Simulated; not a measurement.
# Sc4Ru4, PBE: a self-consistent calculation at fixed positions

Program: an electronic-structure code (development build), plane waves with its own PAW datasets. The cell is strained, with displaced atoms. It was generated, and needn't be a real material.

## Input

Lengths are in Å, energies in eV and positions fractional. Keys for the starting density, mixing and convergence are left out.

```yaml
crystal:
  lattice:
    - [3.296763, 3.34177, -3.322213]
    - [-3.219929, 3.263931, 3.321208]
    - [3.148536, 0.037914, 3.2119]
  atoms:
    - { symbol: Sc, position: [0.270582, 0.276132, 0.497282] }
    - { symbol: Sc, position: [0.76829, 0.747911, 0.505178] }
    - { symbol: Sc, position: [0.524301, 0.005111, 0.015665] }
    - { symbol: Sc, position: [0.010547, 0.487644, 0.016863] }
    - { symbol: Ru, position: [0.011967, 0.000414, 0.995094] }
    - { symbol: Ru, position: [0.505898, 0.509962, 0.984247] }
    - { symbol: Ru, position: [0.747314, 0.254344, 0.503542] }
    - { symbol: Ru, position: [0.263251, 0.758325, 0.531264] }
kpoints:
  mp_grid: { grid: [4, 4, 4], shift: [0.5, 0.0, 0.0] }
magnetization:
  spin_polarized: false
scf:
  occupations: { method: fermi_dirac, width: 0.0124 }
  lower_state_search: "off"
hamiltonian:
  pseudopotentials: { kind: paw }
  xc: pbe
basis:
  ecutwfc: 420
```

## Result

- Free energy: -32061.7063 eV per cell, -4007.7133 eV per atom (its zero depends on the PAW datasets)
- Energy extrapolated to zero smearing: -32061.7046 eV per cell
- Valence electrons: 108
- k-points at the start of the run: 32
- Spin: not polarised

Electrons near each atom are the smooth valence density's integral over a sphere (radii in Å: Sc 1.40, Ru 1.40). The spheres may overlap, only waves up to 11 Å⁻¹ are summed, and the values aren't ionic charges.

| Atom | Electrons |
|---|---|
| Sc 1 | 9.78 |
| Sc 2 | 9.77 |
| Sc 3 | 9.78 |
| Sc 4 | 9.76 |
| Ru 5 | 15.08 |
| Ru 6 | 15.13 |
| Ru 7 | 15.13 |
| Ru 8 | 15.09 |

Long-wave Fourier components of the smooth valence density, as its integral over the cell times exp(-iG·r), in electrons:

| h k l | d, Å | Re | Im |
|---|---|---|---|
| 1 0 0 | 5.429 | -1.44 | 0.32 |
| 0 1 0 | 5.343 | -1.21 | -0.07 |
| 1 -1 0 | 4.652 | 0.06 | 0.68 |
| 0 0 1 | 4.496 | 0.10 | 2.84 |
| 0 1 1 | 3.483 | -1.29 | -0.58 |
| 1 0 1 | 3.467 | 2.85 | -1.00 |
| 1 0 -1 | 3.459 | -0.31 | 0.88 |
| 0 1 -1 | 3.399 | 3.45 | 0.56 |
| 1 1 0 | 3.302 | 14.9 | 0.49 |
| 1 -1 -1 | 3.265 | 14.3 | 1.52 |
| 1 -1 1 | 3.201 | 14.3 | 2.63 |
| 2 -1 0 | 2.825 | 2.31 | -1.79 |
| 1 -2 0 | 2.789 | -1.66 | -2.23 |
| 2 0 0 | 2.715 | 0.03 | -0.49 |

This state isn't known to be the ground state.
